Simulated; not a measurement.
# Cu2S4Ga2, PBE with spin-orbit coupling: a self-consistent calculation at fixed positions

Program: an electronic-structure code (development build), plane waves with its own PAW datasets. The cell is a crystal's, with a point defect. It was generated, and needn't be a real material.

## Input

Lengths are in Å, energies in eV and positions fractional. Keys for the starting density, mixing and convergence are left out.

```yaml
crystal:
  lattice:
    - [-0.004148, 5.094689, -0.003723]
    - [5.23301, -0.004148, -0.077409]
    - [2.690244, 2.548916, -5.119046]
  atoms:
    - { symbol: Cu, position: [0.027928, 0.969197, 0.98779] }
    - { symbol: Cu, position: [0.735333, 0.261503, 0.501654] }
    - { symbol: S, position: [0.521984, 0.456504, 0.020098] }
    - { symbol: Ga, position: [0.215341, 0.72436, 0.504247] }
    - { symbol: S, position: [0.422049, 0.340766, 0.742571] }
    - { symbol: S, position: [0.573838, 0.038584, 0.274926] }
    - { symbol: S, position: [0.861255, 0.85897, 0.754474] }
    - { symbol: Ga, position: [0.086982, 0.587176, 0.2638] }
kpoints:
  mp_grid: { grid: [4, 4, 4], shift: [0.0, 0.0, 0.0] }
magnetization:
  noncollinear: true
  spin_orbit: true
scf:
  occupations: { method: fermi_dirac }
hamiltonian:
  pseudopotentials: { kind: paw_fr }
  xc: pbe
basis:
  ecutwfc: 420
```

## Result

- Free energy: -24421.3768 eV per cell, -3052.6721 eV per atom (its zero depends on the PAW datasets)
- Energy extrapolated to zero smearing: -24421.3262 eV per cell
- Valence electrons: 88
- k-points at the start of the run: 36
- Spin: spinor wavefunctions, with every site's spin moment under 0.01 μB

Electrons near each atom are the smooth valence density's integral over a sphere (radii in Å: Cu 1.40, S 1.32, Ga 1.40). The spheres may overlap, only waves up to 11 Å⁻¹ are summed, and the values aren't ionic charges.

| Atom | Electrons |
|---|---|
| Cu 1 | 18.91 |
| Cu 2 | 19.46 |
| S 3 | 5.51 |
| Ga 4 | 12.80 |
| S 5 | 5.81 |
| S 6 | 5.71 |
| S 7 | 5.58 |
| Ga 8 | 12.88 |

Long-wave Fourier components of the smooth valence density, as its integral over the cell times exp(-iG·r), in electrons:

| h k l | d, Å | Re | Im |
|---|---|---|---|
| 0 0 1 | 5.077 | -8.63 | -5.50 |
| 0 1 1 | 4.708 | 20.3 | 15.5 |
| 0 1 0 | 4.595 | 4.66 | 0.52 |
| 1 0 1 | 4.556 | 7.04 | -12.8 |
| 1 0 0 | 4.551 | 17.8 | 1.16 |
| 1 -1 0 | 3.653 | -14.7 | -11.2 |
| 1 1 1 | 3.647 | -1.03 | 3.55 |
| 1 -1 -1 | 2.993 | 38.2 | -20.2 |
| 1 1 2 | 2.993 | 44.3 | -10.9 |
| 1 -1 1 | 2.938 | 42.0 | 13.1 |
| 1 1 0 | 2.932 | 33.2 | 18.7 |
| 0 1 2 | 2.881 | 12.8 | -4.83 |
| 1 0 2 | 2.821 | 7.99 | 9.69 |
| 1 0 -1 | 2.817 | 14.8 | -2.73 |

This state isn't known to be the ground state.
